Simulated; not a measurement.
# ReO6MgSr2, a composed functional: a self-consistent calculation at fixed positions

Program: an electronic-structure code (development build), plane waves with its own PAW datasets. The cell matches entry 1532707 of the Crystallography Open Database, at 0.976 times its volume per atom.

## Input

Lengths are in Å, energies in eV and positions fractional. Keys for the starting density, mixing and convergence are left out.

```yaml
crystal:
  lattice:
    - [0.0, 5.526041, 0.0]
    - [5.526041, 0.0, 0.0]
    - [2.763021, 2.763021, -3.929769]
  atoms:
    - { symbol: Re, position: [0.0, 0.0, 0.0] }
    - { symbol: O, position: [0.2466, 0.2466, 0.0] }
    - { symbol: O, position: [0.2466, 0.7534, 0.0] }
    - { symbol: O, position: [0.7534, 0.7534, 0.0] }
    - { symbol: O, position: [0.7534, 0.2466, 0.0] }
    - { symbol: Mg, position: [0.5, 0.5, 0.0] }
    - { symbol: O, position: [0.2471, 0.2471, 0.5058] }
    - { symbol: O, position: [0.7529, 0.7529, 0.4942] }
    - { symbol: Sr, position: [0.75, 0.25, 0.5] }
    - { symbol: Sr, position: [0.25, 0.75, 0.5] }
kpoints:
  mp_grid: { grid: [4, 4, 5], shift: [0.0, 0.0, 0.0] }
magnetization:
  spin_polarized: false
scf:
  occupations: { method: cold, width: 0.0816 }
  lower_state_search: "off"
hamiltonian:
  pseudopotentials: { kind: paw }
  xc: { exchange: b88, correlation: lda }
basis:
  ecutwfc: 420
```

## Result

- Free energy: -23601.4125 eV per cell, -2360.1413 eV per atom (its zero depends on the PAW datasets)
- Energy extrapolated to zero smearing: -23601.4106 eV per cell
- Valence electrons: 81
- k-points at the start of the run: 27
- Spin: not polarised

Electrons near each atom are the smooth valence density's integral over a sphere (radii in Å: Re 1.40, O 0.95, Mg 1.40, Sr 1.40). The spheres may overlap, only waves up to 11 Å⁻¹ are summed, and the values aren't ionic charges.

| Atom | Electrons |
|---|---|
| Re 1 | 14.60 |
| O 2 | 5.80 |
| O 3 | 5.80 |
| O 4 | 5.80 |
| O 5 | 5.80 |
| Mg 6 | 10.29 |
| O 7 | 5.79 |
| O 8 | 5.79 |
| Sr 9 | 8.05 |
| Sr 10 | 8.05 |

Long-wave Fourier components of the smooth valence density, as the integral over the cell of the density times exp(-iG·r), in electrons:

| h k l | d, Å | Re | Im |
|---|---|---|---|
| 0 1 0 | 4.521 | 3.30 | 0.00 |
| 0 1 1 | 4.521 | 3.30 | 0.00 |
| 1 0 0 | 4.521 | 3.30 | 0.00 |
| 1 0 1 | 4.521 | 3.30 | 0.00 |
| 0 0 1 | 3.930 | 16.2 | 0.00 |
| 1 1 1 | 3.908 | 16.2 | 0.00 |
| 1 -1 0 | 3.908 | 16.2 | 0.00 |
| 1 1 0 | 2.771 | 14.0 | 0.00 |
| 1 1 2 | 2.771 | 14.0 | 0.00 |
| 1 -1 1 | 2.771 | 14.0 | 0.00 |
| 1 -1 -1 | 2.771 | 14.0 | 0.00 |
| 0 2 1 | 2.763 | 14.0 | 0.00 |
| 2 0 1 | 2.763 | 14.0 | 0.00 |
| 0 1 2 | 2.367 | -0.45 | 0.00 |

This state isn't known to be the ground state.
